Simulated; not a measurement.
# Br6Ir2, a composed functional: a self-consistent calculation at fixed positions

Program: an electronic-structure code (development build), plane waves with its own PAW datasets. The cell matches entry 1527188 of the Crystallography Open Database, at 1.008 times its volume per atom.

## Input

Lengths are in Å, energies in eV and positions fractional. Keys for the starting density, mixing and convergence are left out.

```yaml
crystal:
  lattice:
    - [6.315849, 0.0, 0.0]
    - [3.157925, -5.503811, 0.0]
    - [2.037804, 0.0, -6.020418]
  atoms:
    - { symbol: Br, position: [0.419, 0.656, 0.228] }
    - { symbol: Br, position: [0.925, 0.656, 0.772] }
    - { symbol: Br, position: [0.581, 0.344, 0.772] }
    - { symbol: Br, position: [0.075, 0.344, 0.228] }
    - { symbol: Ir, position: [0.167, 0.666, 0.0] }
    - { symbol: Ir, position: [0.833, 0.334, 0.0] }
    - { symbol: Br, position: [0.233, 0.0, 0.774] }
    - { symbol: Br, position: [0.767, 0.0, 0.226] }
kpoints:
  mp_grid: { grid: [2, 2, 2], shift: [0, 0, 0] }
magnetization:
  spin_polarized: false
scf:
  occupations: { method: fermi_dirac }
hamiltonian:
  pseudopotentials: { kind: paw }
  xc:
    exchange: pbe
    correlation: pbe
    exx: [{ coeff: 0.355, omega: 0.696 }, { coeff: 0.091 }]
basis:
  ecutwfc: 420
```

## Result

The hybrid ran on the mesh above. Its free energy and density were then corrected to a 4×3×3 mesh, by adding the change that a PBE run showed between the two meshes.

- Free energy: -40590.1077 eV per cell, -5073.7635 eV per atom (its zero depends on the PAW datasets)
- Valence electrons: 76
- k-points at the start of the run: 6
- Spin: not polarised

Electrons near each atom are the smooth valence density's integral over a sphere (radii in Å: Br 1.40, Ir 1.40). The spheres may overlap, only waves up to 11 Å⁻¹ are summed, and the values aren't ionic charges.

| Atom | Electrons |
|---|---|
| Br 1 | 6.19 |
| Br 2 | 6.19 |
| Br 3 | 6.19 |
| Br 4 | 6.19 |
| Ir 5 | 16.03 |
| Ir 6 | 16.03 |
| Br 7 | 6.16 |
| Br 8 | 6.16 |

Long-wave Fourier components of the smooth valence density, as its integral over the cell times exp(-iG·r), in electrons:

| h k l | d, Å | Re | Im |
|---|---|---|---|
| 0 0 1 | 6.020 | 34.0 | 0.00 |
| 0 1 0 | 5.504 | -15.5 | 0.00 |
| 1 0 0 | 5.256 | 15.2 | 0.00 |
| 1 1 0 | 5.256 | 15.2 | 0.00 |
| 1 0 1 | 4.663 | 13.8 | 0.00 |
| 1 1 1 | 4.663 | 13.8 | 0.00 |
| 0 1 1 | 4.062 | -12.4 | 0.00 |
| 0 1 -1 | 4.062 | -12.4 | 0.00 |
| 1 0 -1 | 3.501 | 10.9 | 0.00 |
| 1 1 -1 | 3.501 | 10.9 | 0.00 |
| 1 -1 0 | 3.128 | -20.2 | 0.00 |
| 1 2 0 | 3.128 | -20.2 | 0.00 |
| 2 1 1 | 3.105 | 18.8 | 0.00 |
| 0 0 2 | 3.010 | 3.72 | 0.00 |

This state isn't known to be the ground state.
